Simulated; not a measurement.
# Sc4Ru4Ge4, r2SCAN: a self-consistent calculation at fixed positions

Program: an electronic-structure code (development build), plane waves with its own PAW datasets. The cell is a known structure type with other elements put in, at an estimated volume. It was generated, and needn't be a real material.

## Input

Lengths are in Å, energies in eV and positions fractional. Keys for the starting density, mixing and convergence are left out.

```yaml
crystal:
  lattice:
    - [6.539331, 0.0, 0.0]
    - [0.0, 3.90487, 0.0]
    - [0.0, 0.0, 7.478253]
  atoms:
    - { symbol: Sc, position: [0.01789, 0.25, 0.67656] }
    - { symbol: Sc, position: [0.48211, 0.75, 0.17656] }
    - { symbol: Sc, position: [0.51789, 0.25, 0.82344] }
    - { symbol: Sc, position: [0.98211, 0.75, 0.32344] }
    - { symbol: Ru, position: [0.15738, 0.25, 0.06922] }
    - { symbol: Ru, position: [0.34262, 0.75, 0.56922] }
    - { symbol: Ru, position: [0.65738, 0.25, 0.43078] }
    - { symbol: Ru, position: [0.84262, 0.75, 0.93078] }
    - { symbol: Ge, position: [0.27997, 0.25, 0.38311] }
    - { symbol: Ge, position: [0.22003, 0.75, 0.88311] }
    - { symbol: Ge, position: [0.77997, 0.25, 0.11689] }
    - { symbol: Ge, position: [0.72003, 0.75, 0.61689] }
kpoints:
  mp_grid: { grid: [3, 5, 3], shift: [0.5, 0.5, 0.0] }
magnetization:
  spin_polarized: false
scf:
  occupations: { method: fermi_dirac }
  lower_state_search: "off"
hamiltonian:
  pseudopotentials: { kind: paw }
  xc: r2scan
basis:
  ecutwfc: 500
```

## Result

- Free energy: -49345.8243 eV per cell, -4112.1520 eV per atom (its zero depends on the PAW datasets)
- Energy extrapolated to zero smearing: -49345.6998 eV per cell
- Valence electrons: 164
- k-points at the start of the run: 12
- Spin: not polarised

Electrons near each atom are the smooth valence density's integral over a sphere (radii in Å: Sc 1.40, Ru 1.40, Ge 1.40). The spheres may overlap, only waves up to 11 Å⁻¹ are summed, and the values aren't ionic charges.

| Atom | Electrons |
|---|---|
| Sc 1 | 9.62 |
| Sc 2 | 9.62 |
| Sc 3 | 9.62 |
| Sc 4 | 9.62 |
| Ru 5 | 15.42 |
| Ru 6 | 15.42 |
| Ru 7 | 15.42 |
| Ru 8 | 15.42 |
| Ge 9 | 13.59 |
| Ge 10 | 13.59 |
| Ge 11 | 13.59 |
| Ge 12 | 13.59 |

Long-wave Fourier components of the smooth valence density, as the integral over the cell of the density times exp(-iG·r), in electrons:

| h k l | d, Å | Re | Im |
|---|---|---|---|
| 1 0 1 | 4.923 | 17.5 | 0.00 |
| 1 0 -1 | 4.923 | 17.5 | 0.00 |
| 0 0 2 | 3.739 | 16.1 | 0.00 |
| 0 1 1 | 3.461 | -21.2 | 0.00 |
| 0 1 -1 | 3.461 | 21.2 | 0.00 |
| 2 0 0 | 3.270 | -28.2 | 0.00 |
| 1 0 2 | 3.246 | 10.6 | 0.00 |
| 1 0 -2 | 3.246 | -10.6 | 0.00 |
| 1 1 1 | 3.059 | -0.10 | 0.00 |
| 1 1 -1 | 3.059 | -0.10 | 0.00 |
| 1 -1 1 | 3.059 | 0.10 | 0.00 |
| 1 -1 -1 | 3.059 | 0.10 | 0.00 |
| 2 0 1 | 2.996 | -0.33 | 0.00 |
| 2 0 -1 | 2.996 | 0.33 | 0.00 |

This state isn't known to be the ground state.
